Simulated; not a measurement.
# LuFe2O4, PBE: a self-consistent calculation at fixed positions

Program: an electronic-structure code (development build), plane waves with its own PAW datasets. The cell is disordered. It was generated, and needn't be a real material.

## Input

Lengths are in Å, energies in eV and positions fractional. Keys for the starting density, mixing and convergence are left out.

```yaml
crystal:
  lattice:
    - [4.435946, 0.454948, 0.150134]
    - [-1.060037, 4.470405, 0.245093]
    - [-0.068723, -0.371352, 4.347586]
  atoms:
    - { symbol: Lu, position: [0.714117, 0.283168, 0.859104] }
    - { symbol: Fe, position: [0.186594, 0.169432, 0.281471] }
    - { symbol: Fe, position: [0.510543, 0.664434, 0.420137] }
    - { symbol: O, position: [0.571481, 0.773082, 0.958965] }
    - { symbol: O, position: [0.076887, 0.908097, 0.859991] }
    - { symbol: O, position: [0.003841, 0.762324, 0.490269] }
    - { symbol: O, position: [0.172869, 0.606427, 0.053209] }
kpoints:
  mp_grid: { grid: [4, 4, 4], shift: [0.5, 0.5, 0.0] }
magnetization:
  spin_polarized: false
scf:
  occupations: { method: fermi_dirac }
  lower_state_search: "off"
hamiltonian:
  pseudopotentials: { kind: paw }
  xc: pbe
basis:
  ecutwfc: 420
```

## Result

- Free energy: -25951.6429 eV per cell, -3707.3776 eV per atom (its zero depends on the PAW datasets)
- Energy extrapolated to zero smearing: -25951.4382 eV per cell
- Valence electrons: 81
- k-points at the start of the run: 32
- Spin: not polarised

Electrons near each atom are the smooth valence density's integral over a sphere (radii in Å: Lu 1.40, Fe 1.40, O 0.95). The spheres may overlap, only waves up to 11 Å⁻¹ are summed, and the values aren't ionic charges.

| Atom | Electrons |
|---|---|
| Lu 1 | 22.73 |
| Fe 2 | 15.33 |
| Fe 3 | 15.37 |
| O 4 | 5.50 |
| O 5 | 5.44 |
| O 6 | 5.42 |
| O 7 | 5.44 |

Long-wave Fourier components of the smooth valence density, as its integral over the cell times exp(-iG·r), in electrons:

| h k l | d, Å | Re | Im |
|---|---|---|---|
| 0 1 0 | 4.561 | -3.25 | -3.99 |
| 1 0 0 | 4.425 | -5.35 | 3.56 |
| 0 0 1 | 4.362 | 6.53 | -0.64 |
| 1 -1 0 | 3.401 | 2.13 | -1.40 |
| 0 1 -1 | 3.193 | -4.98 | -12.4 |
| 1 0 1 | 3.116 | -20.6 | 8.44 |
| 0 1 1 | 3.114 | 7.49 | -14.8 |
| 1 0 -1 | 3.097 | 26.4 | 10.0 |
| 1 1 0 | 2.990 | 18.2 | -13.4 |
| 1 -1 1 | 2.713 | -7.62 | -26.2 |
| 1 -1 -1 | 2.653 | -27.8 | 16.8 |
| 1 1 -1 | 2.481 | 17.5 | -11.2 |
| 1 1 1 | 2.452 | -2.94 | 24.0 |
| 0 2 0 | 2.281 | -26.9 | -9.24 |

This state isn't known to be the ground state.
